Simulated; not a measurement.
# O3P, PBEsol: a self-consistent calculation at fixed positions

Program: an electronic-structure code (development build), plane waves with its own PAW datasets. The system is an isolated atom, molecule or cluster in a periodic box.

## Input

Lengths are in Å, energies in eV and positions fractional. Keys for the starting density, mixing and convergence are left out.

```yaml
crystal:
  lattice:
    - [10.061424, 0.0, 0.0]
    - [0.0, 11.314559, 0.0]
    - [0.0, 0.0, 11.521741]
  atoms:
    - { symbol: O, position: [0.458475877, 0.551242452, 0.599633428] }
    - { symbol: O, position: [0.468747884, 0.592302256, 0.400366572] }
    - { symbol: O, position: [0.541524123, 0.407697744, 0.468186115] }
    - { symbol: P, position: [0.491268948, 0.519009624, 0.487939211] }
kpoints:
  mp_grid: { grid: [1, 1, 1], shift: [0.0, 0.0, 0.0] }
magnetization:
  spin_polarized: false
scf:
  occupations: { method: cold, width: 0.0284 }
  lower_state_search: "off"
hamiltonian:
  pseudopotentials: { kind: paw }
  xc: pbesol
total_charge: -1
basis:
  ecutwfc: 420
```

## Result

- Free energy: -2422.9125 eV per cell, -605.7281 eV per atom (its zero depends on the PAW datasets)
- Energy extrapolated to zero smearing: -2422.9125 eV per cell
- Valence electrons: 24
- k-points at the start of the run: 1
- Spin: not polarised

Electrons near each atom are the smooth valence density's integral over a sphere (radii in Å: O 0.95, P 1.39). The spheres may overlap, only waves up to 11 Å⁻¹ are summed, and the values aren't ionic charges.

| Atom | Electrons |
|---|---|
| O 1 | 6.00 |
| O 2 | 6.08 |
| O 3 | 6.01 |
| P 4 | 11.45 |

Long-wave Fourier components of the smooth valence density, as its integral over the cell times exp(-iG·r), in electrons:

| h k l | d, Å | Re | Im |
|---|---|---|---|
| 0 0 1 | 11.522 | -20.5 | -1.56 |
| 0 1 0 | 11.315 | -20.6 | 2.48 |
| 1 0 0 | 10.061 | -22.4 | -1.45 |
| 0 1 1 | 8.073 | 17.9 | -0.55 |
| 0 1 -1 | 8.073 | 17.5 | -2.30 |
| 1 0 1 | 7.579 | 19.7 | 2.40 |
| 1 0 -1 | 7.579 | 18.6 | -0.61 |
| 1 1 0 | 7.519 | 21.4 | -0.98 |
| 1 -1 0 | 7.519 | 17.1 | 3.74 |
| 1 1 1 | 6.297 | -19.1 | -0.65 |
| 1 1 -1 | 6.297 | -17.5 | 1.61 |
| 1 -1 1 | 6.297 | -15.0 | -2.85 |
| 1 -1 -1 | 6.297 | -14.3 | -1.66 |
| 0 0 2 | 5.761 | 12.2 | 2.77 |

This state isn't known to be the ground state.
